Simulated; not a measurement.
# Ga2HSn2Ba2, r2SCAN with spin-orbit coupling: a self-consistent calculation at fixed positions

Program: an electronic-structure code (development build), plane waves with its own PAW datasets. The cell is a crystal's, with a point defect. It was generated, and needn't be a real material.

## Input

Lengths are in Å, energies in eV and positions fractional. Keys for the starting density, mixing and convergence are left out.

```yaml
crystal:
  lattice:
    - [4.250684, -0.103734, -5.471212]
    - [-2.201331, 3.727039, 0.011718]
    - [4.520801, 0.084196, 5.699794]
  atoms:
    - { symbol: Ga, position: [0.031131, 0.303456, 0.616112] }
    - { symbol: Ga, position: [0.539997, 0.364939, 0.147534] }
    - { symbol: H, position: [0.381219, 0.348517, 0.286398] }
    - { symbol: Sn, position: [0.437621, 0.658193, 0.882132] }
    - { symbol: Sn, position: [0.947401, 0.631608, 0.3943] }
    - { symbol: Ba, position: [0.004025, 0.975627, 0.004641] }
    - { symbol: Ba, position: [0.499708, 0.981766, 0.491749] }
kpoints:
  mp_grid: { grid: [3, 5, 3], shift: [0.5, 0.0, 0.0] }
magnetization:
  noncollinear: true
  spin_orbit: true
scf:
  occupations: { method: gaussian, width: 0.2729 }
hamiltonian:
  pseudopotentials: { kind: paw_fr }
  xc: r2scan
basis:
  ecutwfc: 500
```

## Result

- Free energy: -31554.1745 eV per cell, -4507.7392 eV per atom (its zero depends on the PAW datasets)
- Energy extrapolated to zero smearing: -31554.1282 eV per cell
- Valence electrons: 75
- k-points at the start of the run: 23
- Spin: spinor wavefunctions, with every site's spin moment under 0.01 μB

Electrons near each atom are the smooth valence density's integral over a sphere (radii in Å: Ga 1.40, H 0.66, Sn 1.40, Ba 1.40). The spheres may overlap, only waves up to 11 Å⁻¹ are summed, and the values aren't ionic charges.

| Atom | Electrons |
|---|---|
| Ga 1 | 12.16 |
| Ga 2 | 12.23 |
| H 3 | 0.71 |
| Sn 4 | 12.37 |
| Sn 5 | 12.48 |
| Ba 6 | 7.39 |
| Ba 7 | 7.40 |

Long-wave Fourier components of the smooth valence density, as the integral over the cell of the density times exp(-iG·r), in electrons:

| h k l | d, Å | Re | Im |
|---|---|---|---|
| 0 0 1 | 6.428 | -2.55 | -2.36 |
| 1 0 0 | 6.072 | -0.25 | -0.90 |
| 1 0 -1 | 5.577 | -26.4 | -6.05 |
| 1 -1 0 | 4.043 | 1.81 | 1.28 |
| 0 1 -1 | 4.026 | 1.25 | -0.34 |
| 1 -1 1 | 3.785 | -8.55 | -1.87 |
| 1 0 1 | 3.766 | -10.4 | 1.23 |
| 0 1 0 | 3.720 | -12.9 | -1.32 |
| 1 0 -2 | 3.418 | 4.15 | 1.26 |
| 2 0 -1 | 3.256 | -1.02 | 1.05 |
| 0 0 2 | 3.214 | 8.13 | -0.85 |
| 0 1 -2 | 3.170 | 36.1 | 5.96 |
| 1 -1 -1 | 3.147 | 38.0 | 1.10 |
| 2 -1 0 | 3.096 | 5.88 | 0.17 |

This state isn't known to be the ground state.
